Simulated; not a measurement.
# Rb2O2Fe, a composed functional: a self-consistent calculation at fixed positions

Program: an electronic-structure code (development build), plane waves with its own PAW datasets. The cell is a known structure type with other elements put in, at an estimated volume. It was generated, and needn't be a real material.

## Input

Lengths are in Å, energies in eV and positions fractional. Keys for the starting density, mixing and convergence are left out.

```yaml
crystal:
  lattice:
    - [0.0, 4.150687, 0.0]
    - [4.150687, 0.0, 0.0]
    - [2.075344, 2.075344, -6.54884]
  atoms:
    - { symbol: Rb, position: [0.3451, 0.3451, 0.3098] }
    - { symbol: Rb, position: [0.6549, 0.6549, 0.6902] }
    - { symbol: O, position: [0.1273, 0.1273, 0.7454] }
    - { symbol: O, position: [0.8727, 0.8727, 0.2546] }
    - { symbol: Fe, position: [0.0, 0.0, 0.0], spin: 4.0 }
kpoints:
  mp_grid: { grid: [5, 5, 3], shift: [0, 0, 0] }
magnetization:
  spin_polarized: true
scf:
  occupations: { method: fermi_dirac }
hamiltonian:
  pseudopotentials: { kind: paw }
  xc: { preset: r2scan0, exx: 0.312 }
basis:
  ecutwfc: 500
```

## Result

- Free energy: -12176.1474 eV per cell, -2435.2295 eV per atom (its zero depends on the PAW datasets)
- Energy extrapolated to zero smearing: -12176.1474 eV per cell
- Valence electrons: 46
- k-points at the start of the run: 24
- Spin: collinear
- Total spin moment of the cell: about 4.0 μB

Electrons near each atom are the smooth valence density's integral over a sphere (radii in Å: Rb 1.40, O 0.95, Fe 1.40). The spheres may overlap, only waves up to 11 Å⁻¹ are summed, and the values aren't ionic charges. The spin moments are the program's own, from other spheres that don't overlap.

| Atom | Electrons | Spin moment, μB |
|---|---|---|
| Rb 1 | 7.48 | 0.00 |
| Rb 2 | 7.48 | 0.00 |
| O 3 | 5.77 | 0.15 |
| O 4 | 5.77 | 0.15 |
| Fe 5 | 16.79 | 3.08 |

Long-wave Fourier components of the smooth valence density, as its integral over the cell times exp(-iG·r), in electrons:

| h k l | d, Å | Re | Im |
|---|---|---|---|
| 0 0 1 | 6.549 | 8.78 | 0.00 |
| 0 1 0 | 3.957 | 13.9 | 0.00 |
| 0 1 1 | 3.957 | 13.9 | 0.00 |
| 1 0 0 | 3.957 | 13.9 | 0.00 |
| 1 0 1 | 3.957 | 13.9 | 0.00 |
| 0 0 2 | 3.274 | -5.01 | 0.00 |
| 0 1 2 | 3.008 | 12.6 | 0.00 |
| 0 1 -1 | 3.008 | 12.6 | 0.00 |
| 1 0 2 | 3.008 | 12.6 | 0.00 |
| 1 0 -1 | 3.008 | 12.6 | 0.00 |
| 1 1 1 | 2.935 | 28.5 | 0.00 |
| 1 -1 0 | 2.935 | 28.1 | 0.00 |
| 1 1 0 | 2.678 | 7.78 | 0.00 |
| 1 1 2 | 2.678 | 7.78 | 0.00 |

This state isn't known to be the ground state. A hybrid can settle in a wrong state on a partly filled d or f shell, so these values are doubtful.
